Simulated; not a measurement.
# CaN6Ti, PBE with spin-orbit coupling: a self-consistent calculation at fixed positions

Program: an electronic-structure code (development build), plane waves with its own PAW datasets. The cell is a known structure type with other elements put in, at an estimated volume. It was generated, and needn't be a real material.

## Input

Lengths are in Å, energies in eV and positions fractional. Keys for the starting density, mixing and convergence are left out.

```yaml
crystal:
  lattice:
    - [2.74038332, 1.58215658, 4.47502529]
    - [-2.74038332, 1.58215658, 4.47502529]
    - [-2.74038332, -4.74648064, 0.0]
  atoms:
    - { symbol: Ca, position: [0.0, 0.5, 0.5] }
    - { symbol: "N", position: [0.468, 0.724, 0.234] }
    - { symbol: "N", position: [0.958, 0.234, 0.724] }
    - { symbol: "N", position: [0.958, 0.234, 0.234] }
    - { symbol: "N", position: [0.532, 0.276, 0.766] }
    - { symbol: "N", position: [0.042, 0.766, 0.766] }
    - { symbol: "N", position: [0.042, 0.766, 0.276] }
    - { symbol: Ti, position: [0.0, 0.0, 0.0], spin: 1, spin_axis: [0.5, 0.28867, 0.8165] }
kpoints:
  mp_grid: { grid: [5, 4, 4], shift: [0.5, 0.5, 0.5] }
magnetization:
  noncollinear: true
  spin_orbit: true
scf:
  occupations: { method: fermi_dirac, width: 0.0501 }
hamiltonian:
  pseudopotentials: { kind: paw_fr }
  xc: pbe
basis:
  ecutwfc: 420
```

## Result

- Free energy: -6601.7957 eV per cell, -825.2245 eV per atom (its zero depends on the PAW datasets)
- Energy extrapolated to zero smearing: -6601.7652 eV per cell
- Valence electrons: 52
- k-points at the start of the run: 40
- Spin: spinor wavefunctions, with every site's spin moment under 0.01 μB

Electrons near each atom are the smooth valence density's integral over a sphere (radii in Å: Ca 1.40, N 1.02, Ti 1.40). The spheres may overlap, only waves up to 11 Å⁻¹ are summed, and the values aren't ionic charges.

| Atom | Electrons |
|---|---|
| Ca 1 | 9.65 |
| N 2 | 4.51 |
| N 3 | 4.51 |
| N 4 | 4.51 |
| N 5 | 4.51 |
| N 6 | 4.51 |
| N 7 | 4.51 |
| Ti 8 | 13.62 |

Long-wave Fourier components of the smooth valence density, as its integral over the cell times exp(-iG·r), in electrons:

| h k l | d, Å | Re | Im |
|---|---|---|---|
| 0 0 1 | 4.475 | 2.10 | 0.00 |
| 1 0 -1 | 4.475 | 2.10 | 0.00 |
| 0 1 0 | 4.475 | 2.10 | 0.00 |
| 1 1 0 | 4.475 | 10.8 | 0.00 |
| 1 0 0 | 3.876 | 22.9 | 0.00 |
| 0 1 1 | 3.876 | 22.9 | 0.00 |
| 1 1 -1 | 3.876 | 22.9 | 0.00 |
| 1 -1 -1 | 2.740 | 6.27 | 0.00 |
| 1 1 1 | 2.740 | 6.47 | 0.00 |
| 0 1 -1 | 2.740 | 6.27 | 0.00 |
| 1 0 -2 | 2.740 | 6.27 | 0.00 |
| 2 1 -1 | 2.740 | 6.47 | 0.00 |
| 1 2 0 | 2.740 | 6.47 | 0.00 |
| 1 -1 0 | 2.337 | -0.52 | 0.00 |

This state isn't known to be the ground state.
